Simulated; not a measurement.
# La3Os2O10, PBE: a self-consistent calculation at fixed positions

Program: an electronic-structure code (development build), plane waves with its own PAW datasets. The cell matches entry 1004047 of the Crystallography Open Database, at 1.034 times its volume per atom.

## Input

Lengths are in Å, energies in eV and positions fractional. Keys for the starting density, mixing and convergence are left out.

```yaml
crystal:
  lattice:
    - [4.000221, 4.026515, 0.0]
    - [4.000221, -4.026515, 0.0]
    - [3.061668, 0.0, -6.344671]
  atoms:
    - { symbol: La, position: [0.5, 0.5, 0.0] }
    - { symbol: La, position: [0.24319, 0.75681, 0.5] }
    - { symbol: La, position: [0.75681, 0.24319, 0.5] }
    - { symbol: Os, position: [0.13397, 0.13397, 0.82162] }
    - { symbol: Os, position: [0.86603, 0.86603, 0.17838] }
    - { symbol: O, position: [0.86059, 0.86059, 0.8941] }
    - { symbol: O, position: [0.13941, 0.13941, 0.1059] }
    - { symbol: O, position: [0.37728, 0.90258, 0.78779] }
    - { symbol: O, position: [0.09742, 0.62272, 0.21221] }
    - { symbol: O, position: [0.62272, 0.09742, 0.21221] }
    - { symbol: O, position: [0.90258, 0.37728, 0.78779] }
    - { symbol: O, position: [0.40242, 0.40242, 0.71862] }
    - { symbol: O, position: [0.59758, 0.59758, 0.28138] }
    - { symbol: O, position: [0.17857, 0.17857, 0.52311] }
    - { symbol: O, position: [0.82143, 0.82143, 0.47689] }
kpoints:
  mp_grid: { grid: [4, 4, 3], shift: [0.5, 0.5, 0.0] }
magnetization:
  spin_polarized: false
scf:
  occupations: { method: fermi_dirac }
  lower_state_search: "off"
hamiltonian:
  pseudopotentials: { kind: paw }
  xc: pbe
basis:
  ecutwfc: 420
```

## Result

- Free energy: -47203.8544 eV per cell, -3146.9236 eV per atom (its zero depends on the PAW datasets)
- Energy extrapolated to zero smearing: -47203.7617 eV per cell
- Valence electrons: 125
- k-points at the start of the run: 16
- Spin: not polarised

Electrons near each atom are the smooth valence density's integral over a sphere (radii in Å: La 1.40, Os 1.40, O 0.95). The spheres may overlap, only waves up to 11 Å⁻¹ are summed, and the values aren't ionic charges.

| Atom | Electrons |
|---|---|
| La 1 | 8.13 |
| La 2 | 8.15 |
| La 3 | 8.15 |
| Os 4 | 15.66 |
| Os 5 | 15.66 |
| O 6 | 5.68 |
| O 7 | 5.68 |
| O 8 | 5.67 |
| O 9 | 5.67 |
| O 10 | 5.67 |
| O 11 | 5.67 |
| O 12 | 5.75 |
| O 13 | 5.75 |
| O 14 | 5.69 |
| O 15 | 5.69 |

Long-wave Fourier components of the smooth valence density, as its integral over the cell times exp(-iG·r), in electrons:

| h k l | d, Å | Re | Im |
|---|---|---|---|
| 0 0 1 | 6.345 | 4.26 | 0.00 |
| 0 1 0 | 5.370 | 14.2 | 0.00 |
| 1 0 0 | 5.370 | 14.2 | 0.00 |
| 0 1 1 | 4.968 | 22.7 | 0.00 |
| 1 0 1 | 4.968 | 22.7 | 0.00 |
| 1 -1 0 | 4.027 | 27.0 | 0.00 |
| 1 1 1 | 3.957 | 21.3 | 0.00 |
| 1 1 0 | 3.603 | 5.24 | 0.00 |
| 0 1 -1 | 3.568 | -14.2 | 0.00 |
| 1 0 -1 | 3.568 | -14.2 | 0.00 |
| 1 -1 1 | 3.400 | 14.7 | 0.00 |
| 1 -1 -1 | 3.400 | 14.7 | 0.00 |
| 0 1 2 | 3.227 | -0.12 | 0.00 |
| 1 0 2 | 3.227 | -0.12 | 0.00 |

This state isn't known to be the ground state.
